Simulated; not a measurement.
# Au2Ag2Cs4Cl12, r2SCAN: a self-consistent calculation at fixed positions

Program: an electronic-structure code (development build), plane waves with its own PAW datasets. The cell is strained, with displaced atoms. It was generated, and needn't be a real material.

## Input

Lengths are in Å, energies in eV and positions fractional. Keys for the starting density, mixing and convergence are left out.

```yaml
crystal:
  lattice:
    - [-3.625464, 3.636514, 5.378954]
    - [7.138765, -0.088388, -0.015936]
    - [3.448687, 10.623146, -5.305477]
  atoms:
    - { symbol: Au, position: [0.00401, 0.025691, 0.995876] }
    - { symbol: Au, position: [0.488062, 0.002513, 0.503872] }
    - { symbol: Ag, position: [0.258069, 0.515841, 0.237609] }
    - { symbol: Ag, position: [0.721454, 0.469215, 0.754576] }
    - { symbol: Cs, position: [0.136981, 0.27446, 0.624049] }
    - { symbol: Cs, position: [0.652839, 0.265364, 0.122521] }
    - { symbol: Cs, position: [0.403483, 0.756145, 0.86484] }
    - { symbol: Cs, position: [0.897296, 0.712873, 0.388385] }
    - { symbol: Cl, position: [0.412148, 0.28007, 0.876494] }
    - { symbol: Cl, position: [0.921325, 0.281339, 0.353521] }
    - { symbol: Cl, position: [0.110045, 0.722039, 0.630909] }
    - { symbol: Cl, position: [0.567236, 0.702081, 0.141576] }
    - { symbol: Cl, position: [0.101608, 0.24131, 0.125611] }
    - { symbol: Cl, position: [0.594681, 0.209923, 0.598429] }
    - { symbol: Cl, position: [0.094183, 0.754706, 0.119844] }
    - { symbol: Cl, position: [0.603875, 0.799168, 0.605913] }
    - { symbol: Cl, position: [0.367463, 0.767771, 0.352926] }
    - { symbol: Cl, position: [0.870971, 0.774249, 0.884179] }
    - { symbol: Cl, position: [0.406035, 0.232079, 0.39272] }
    - { symbol: Cl, position: [0.902863, 0.213053, 0.895327] }
kpoints:
  mp_grid: { grid: [3, 3, 2], shift: [0.0, 0.5, 0.5] }
magnetization:
  spin_polarized: false
scf:
  occupations: { method: fermi_dirac, width: 0.0725 }
  lower_state_search: "off"
hamiltonian:
  pseudopotentials: { kind: paw }
  xc: r2scan
basis:
  ecutwfc: 500
```

## Result

- Free energy: -77302.3677 eV per cell, -3865.1184 eV per atom (its zero depends on the PAW datasets)
- Energy extrapolated to zero smearing: -77302.3653 eV per cell
- Valence electrons: 196
- k-points at the start of the run: 9
- Spin: not polarised

Electrons near each atom are the smooth valence density's integral over a sphere (radii in Å: Au 1.40, Ag 1.40, Cs 1.40, Cl 1.28). The spheres may overlap, only waves up to 11 Å⁻¹ are summed, and the values aren't ionic charges.

| Atom | Electrons |
|---|---|
| Au 1 | 18.24 |
| Au 2 | 18.56 |
| Ag 3 | 18.28 |
| Ag 4 | 17.94 |
| Cs 5 | 6.68 |
| Cs 6 | 6.69 |
| Cs 7 | 6.69 |
| Cs 8 | 6.69 |
| Cl 9 | 6.29 |
| Cl 10 | 6.25 |
| Cl 11 | 6.23 |
| Cl 12 | 6.36 |
| Cl 13 | 6.27 |
| Cl 14 | 6.71 |
| Cl 15 | 6.24 |
| Cl 16 | 6.41 |
| Cl 17 | 6.24 |
| Cl 18 | 6.25 |
| Cl 19 | 6.39 |
| Cl 20 | 6.68 |

Long-wave Fourier components of the smooth valence density, as the integral over the cell of the density times exp(-iG·r), in electrons:

| h k l | d, Å | Re | Im |
|---|---|---|---|
| 0 0 1 | 11.811 | 1.50 | -1.43 |
| 1 0 0 | 6.408 | -4.01 | -2.88 |
| 1 -1 0 | 6.187 | -4.85 | 3.00 |
| 0 1 1 | 6.062 | 1.77 | 1.98 |
| 1 0 1 | 5.961 | 2.82 | -1.83 |
| 1 -1 -1 | 5.950 | 7.83 | 3.58 |
| 0 1 0 | 5.927 | -1.23 | -4.52 |
| 0 0 2 | 5.905 | 2.30 | -1.84 |
| 1 0 -1 | 5.352 | 63.4 | 7.01 |
| 1 -1 1 | 5.107 | 64.8 | 11.0 |
| 0 1 2 | 4.982 | 63.0 | -2.64 |
| 0 1 -1 | 4.764 | -6.17 | -6.77 |
| 1 -1 -2 | 4.729 | -2.96 | -7.83 |
| 1 0 2 | 4.649 | -0.78 | 3.06 |

This state isn't known to be the ground state.
